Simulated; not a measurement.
# LuClCH3, r2SCAN: a self-consistent calculation at fixed positions

Program: an electronic-structure code (development build), plane waves with its own PAW datasets. The system is an isolated atom, molecule or cluster in a periodic box.

## Input

Lengths are in Å, energies in eV and positions fractional. Keys for the starting density, mixing and convergence are left out.

```yaml
crystal:
  lattice:
    - [15.398457, 0.0, 0.0]
    - [0.0, 15.398457, 0.0]
    - [0.0, 0.0, 15.398457]
  atoms:
    - { symbol: Lu, position: [0.5, 0.5, 0.5] }
    - { symbol: Cl, position: [0.5, 0.5, 0.681680623] }
    - { symbol: C, position: [0.5, 0.5, 0.328497222] }
    - { symbol: H, position: [0.5, 0.566820931, 0.305137738] }
    - { symbol: H, position: [0.557868623, 0.466589535, 0.305137738] }
    - { symbol: H, position: [0.442131377, 0.466589535, 0.305137738] }
kpoints:
  mp_grid: { grid: [1, 1, 1], shift: [0.0, 0.0, 0.0] }
magnetization:
  spin_polarized: false
scf:
  occupations: { method: gaussian, width: 0.1856 }
  lower_state_search: "off"
hamiltonian:
  pseudopotentials: { kind: paw }
  xc: r2scan
basis:
  ecutwfc: 500
```

## Result

- Free energy: -16126.3693 eV per cell, -2687.7282 eV per atom (its zero depends on the PAW datasets)
- Energy extrapolated to zero smearing: -16126.3170 eV per cell
- Valence electrons: 39
- k-points at the start of the run: 1
- Spin: not polarised

Electrons near each atom are the smooth valence density's integral over a sphere (radii in Å: Lu 1.40, Cl 1.28, C 1.06, H 0.66). The spheres may overlap, only waves up to 11 Å⁻¹ are summed, and the values aren't ionic charges.

| Atom | Electrons |
|---|---|
| Lu 1 | 22.51 |
| Cl 2 | 6.15 |
| C 3 | 4.33 |
| H 4 | 0.87 |
| H 5 | 0.87 |
| H 6 | 0.87 |

Long-wave Fourier components of the smooth valence density, as its integral over the cell times exp(-iG·r), in electrons:

| h k l | d, Å | Re | Im |
|---|---|---|---|
| 0 0 1 | 15.399 | -29.9 | 0.17 |
| 0 1 0 | 15.399 | -38.1 | -0.01 |
| 1 0 0 | 15.399 | -38.1 | 0.00 |
| 0 1 1 | 10.888 | 29.3 | -0.20 |
| 0 1 -1 | 10.888 | 29.3 | 0.21 |
| 1 0 1 | 10.888 | 29.3 | -0.21 |
| 1 0 -1 | 10.888 | 29.3 | 0.21 |
| 1 1 0 | 10.888 | 37.2 | -0.02 |
| 1 -1 0 | 10.888 | 37.2 | 0.02 |
| 1 1 1 | 8.890 | -28.8 | 0.25 |
| 1 1 -1 | 8.890 | -28.7 | -0.24 |
| 1 -1 1 | 8.890 | -28.7 | 0.24 |
| 1 -1 -1 | 8.890 | -28.8 | -0.25 |
| 0 0 2 | 7.699 | 14.1 | 0.04 |

This state isn't known to be the ground state.
